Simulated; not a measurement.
# Fe, r2SCAN: a self-consistent calculation at fixed positions

Program: an electronic-structure code (development build), plane waves with its own PAW datasets. The system is an isolated atom, molecule or cluster in a periodic box.

## Input

Lengths are in Å, energies in eV and positions fractional. Keys for the starting density, mixing and convergence are left out.

```yaml
crystal:
  lattice:
    - [11.141269, 0.0, 0.0]
    - [0.0, 11.058398, 0.0]
    - [0.0, 0.0, 11.284409]
  atoms:
    - { symbol: Fe, position: [0.5, 0.5, 0.5], spin: 4.0 }
kpoints:
  mp_grid: { grid: [1, 1, 1], shift: [0.0, 0.0, 0.0] }
magnetization:
  spin_polarized: true
scf:
  occupations: { method: fermi_dirac }
hamiltonian:
  pseudopotentials: { kind: paw }
  xc: r2scan
basis:
  ecutwfc: 500
```

## Result

- Free energy: -4481.2290 eV per cell, -4481.2290 eV per atom (its zero depends on the PAW datasets)
- Energy extrapolated to zero smearing: -4481.2258 eV per cell
- Valence electrons: 16
- k-points at the start of the run: 1
- Spin: collinear
- Total spin moment of the cell: about 4.0 μB

Electrons near each atom are the smooth valence density's integral over a sphere (radii in Å: Fe 1.40). The spheres may overlap, only waves up to 11 Å⁻¹ are summed, and the values aren't ionic charges. The spin moments are the program's own, from other spheres that don't overlap.

| Atom | Electrons | Spin moment, μB |
|---|---|---|
| Fe 1 | 14.69 | 4.00 |

Long-wave Fourier components of the smooth valence density, as its integral over the cell times exp(-iG·r), in electrons:

| h k l | d, Å | Re | Im |
|---|---|---|---|
| 0 0 1 | 11.284 | -15.5 | 0.00 |
| 1 0 0 | 11.141 | -15.5 | 0.00 |
| 0 1 0 | 11.058 | -15.4 | 0.00 |
| 1 0 1 | 7.928 | 15.0 | 0.00 |
| 1 0 -1 | 7.928 | 15.0 | 0.00 |
| 0 1 1 | 7.898 | 14.9 | 0.00 |
| 0 1 -1 | 7.898 | 14.9 | 0.00 |
| 1 1 0 | 7.849 | 15.0 | 0.00 |
| 1 -1 0 | 7.849 | 15.0 | 0.00 |
| 1 1 1 | 6.443 | -14.6 | 0.00 |
| 1 1 -1 | 6.443 | -14.6 | 0.00 |
| 1 -1 1 | 6.443 | -14.6 | 0.00 |
| 1 -1 -1 | 6.443 | -14.6 | 0.00 |
| 0 0 2 | 5.642 | 14.1 | 0.00 |

This state isn't known to be the ground state.
